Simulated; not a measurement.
# N2Zn6Co, r2SCAN +U: a self-consistent calculation at fixed positions

Program: an electronic-structure code (development build), plane waves with its own PAW datasets. The cell is a crystal's, with a point defect. It was generated, and needn't be a real material.

## Input

Lengths are in Å, energies in eV and positions fractional. Keys for the starting density, mixing and convergence are left out.

```yaml
crystal:
  lattice:
    - [6.231977, -0.013773, -0.057418]
    - [-3.127916, 5.463664, -0.014258]
    - [-0.055902, -0.048303, 5.980551]
  atoms:
    - { symbol: "N", position: [0.006584, 0.020233, 0.998406] }
    - { symbol: "N", position: [0.040076, 0.031166, 0.517221] }
    - { symbol: Zn, position: [0.26148, 0.031702, 0.29619] }
    - { symbol: Zn, position: [0.276161, 0.253521, 0.766367] }
    - { symbol: Zn, position: [0.996976, 0.264041, 0.2668] }
    - { symbol: Zn, position: [0.707034, 0.940294, 0.761445] }
    - { symbol: Zn, position: [0.687669, 0.724179, 0.282294] }
    - { symbol: Zn, position: [0.032008, 0.728409, 0.77245] }
    - { symbol: Co, position: [0.707393, 0.378568, 0.010151] }
kpoints:
  mp_grid: { grid: [4, 4, 3], shift: [0.5, 0.5, 0.5] }
magnetization:
  spin_polarized: false
scf:
  occupations: { method: fermi_dirac }
  lower_state_search: "off"
hamiltonian:
  pseudopotentials: { kind: paw }
  xc: r2scan
  hubbard:
    projectors: all-electron-ortho-atomic
    sites: [{ species: Co, l: d, u_eff: 4.57 }]
basis:
  ecutwfc: 500
```

## Result

- Free energy: -25843.1180 eV per cell, -2871.4576 eV per atom (its zero depends on the PAW datasets)
- Energy extrapolated to zero smearing: -25843.0500 eV per cell
- Valence electrons: 99
- k-points at the start of the run: 24
- Spin: not polarised

Electrons near each atom are the smooth valence density's integral over a sphere (radii in Å: N 1.02, Zn 1.40, Co 1.39). The spheres may overlap, only waves up to 11 Å⁻¹ are summed, and the values aren't ionic charges.

| Atom | Electrons |
|---|---|
| N 1 | 4.62 |
| N 2 | 4.73 |
| Zn 3 | 11.16 |
| Zn 4 | 11.13 |
| Zn 5 | 10.98 |
| Zn 6 | 10.91 |
| Zn 7 | 10.85 |
| Zn 8 | 10.89 |
| Co 9 | 16.02 |

Eigenvalues of the Hubbard occupation matrices (for one spin):

- Co 9 3d: 0.08 0.89 0.98 0.99 0.99

Long-wave Fourier components of the smooth valence density, as its integral over the cell times exp(-iG·r), in electrons:

| h k l | d, Å | Re | Im |
|---|---|---|---|
| 0 0 1 | 5.979 | 12.7 | 0.09 |
| 0 1 0 | 5.456 | 13.5 | -10.5 |
| 1 -1 0 | 5.422 | 20.2 | -11.9 |
| 1 0 0 | 5.400 | 16.3 | 10.6 |
| 0 1 -1 | 4.063 | -6.07 | -11.1 |
| 1 0 -1 | 4.056 | -5.48 | 14.2 |
| 1 -1 -1 | 4.033 | -10.8 | -10.2 |
| 1 -1 1 | 4.000 | -5.63 | -12.4 |
| 0 1 1 | 3.999 | -18.0 | -7.30 |
| 1 0 1 | 3.961 | 0.18 | 15.3 |
| 1 -2 0 | 3.148 | 11.7 | 7.03 |
| 1 1 0 | 3.135 | -5.53 | -13.2 |
| 2 -1 0 | 3.116 | -10.7 | -5.79 |
| 0 0 2 | 2.990 | -28.3 | 12.6 |

This state isn't known to be the ground state.
